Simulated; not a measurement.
# LaSb, r2SCAN: a self-consistent calculation at fixed positions

Program: an electronic-structure code (development build), plane waves with its own PAW datasets. The cell is a known structure type with other elements put in, at an estimated volume. It was generated, and needn't be a real material.

## Input

Lengths are in Å, energies in eV and positions fractional. Keys for the starting density, mixing and convergence are left out.

```yaml
crystal:
  lattice:
    - [0.0, 3.189367, 3.189367]
    - [3.189367, 0.0, 3.189367]
    - [3.189367, 3.189367, 0.0]
  atoms:
    - { symbol: La, position: [0.0, 0.0, 0.0] }
    - { symbol: Sb, position: [0.5, 0.5, 0.5] }
kpoints:
  mp_grid: { grid: [5, 5, 5], shift: [0.0, 0.0, 0.0] }
magnetization:
  spin_polarized: false
scf:
  occupations: { method: methfessel_paxton, width: 0.2122 }
  lower_state_search: "off"
hamiltonian:
  pseudopotentials: { kind: paw }
  xc: r2scan
basis:
  ecutwfc: 500
```

## Result

- Free energy: -12766.7558 eV per cell, -6383.3779 eV per atom (its zero depends on the PAW datasets)
- Energy extrapolated to zero smearing: -12766.7563 eV per cell
- Valence electrons: 26
- k-points at the start of the run: 10
- Spin: not polarised

Electrons near each atom are the smooth valence density's integral over a sphere (radii in Å: La 1.40, Sb 1.40). The spheres may overlap, only waves up to 11 Å⁻¹ are summed, and the values aren't ionic charges.

| Atom | Electrons |
|---|---|
| La 1 | 8.18 |
| Sb 2 | 13.36 |

Long-wave Fourier components of the smooth valence density, as its integral over the cell times exp(-iG·r), in electrons:

| h k l | d, Å | Re | Im |
|---|---|---|---|
| 0 0 1 | 3.683 | -5.11 | 0.00 |
| 0 1 0 | 3.683 | -5.11 | 0.00 |
| 1 0 0 | 3.683 | -5.11 | 0.00 |
| 1 1 1 | 3.683 | -5.11 | 0.00 |
| 0 1 1 | 3.189 | 13.8 | 0.00 |
| 1 0 1 | 3.189 | 13.8 | 0.00 |
| 1 1 0 | 3.189 | 13.8 | 0.00 |
| 0 1 -1 | 2.255 | 8.79 | 0.00 |
| 1 0 -1 | 2.255 | 8.79 | 0.00 |
| 1 1 2 | 2.255 | 8.79 | 0.00 |
| 1 2 1 | 2.255 | 8.79 | 0.00 |
| 1 -1 0 | 2.255 | 8.79 | 0.00 |
| 2 1 1 | 2.255 | 8.79 | 0.00 |
| 0 1 2 | 1.923 | -4.25 | 0.00 |

This state isn't known to be the ground state.
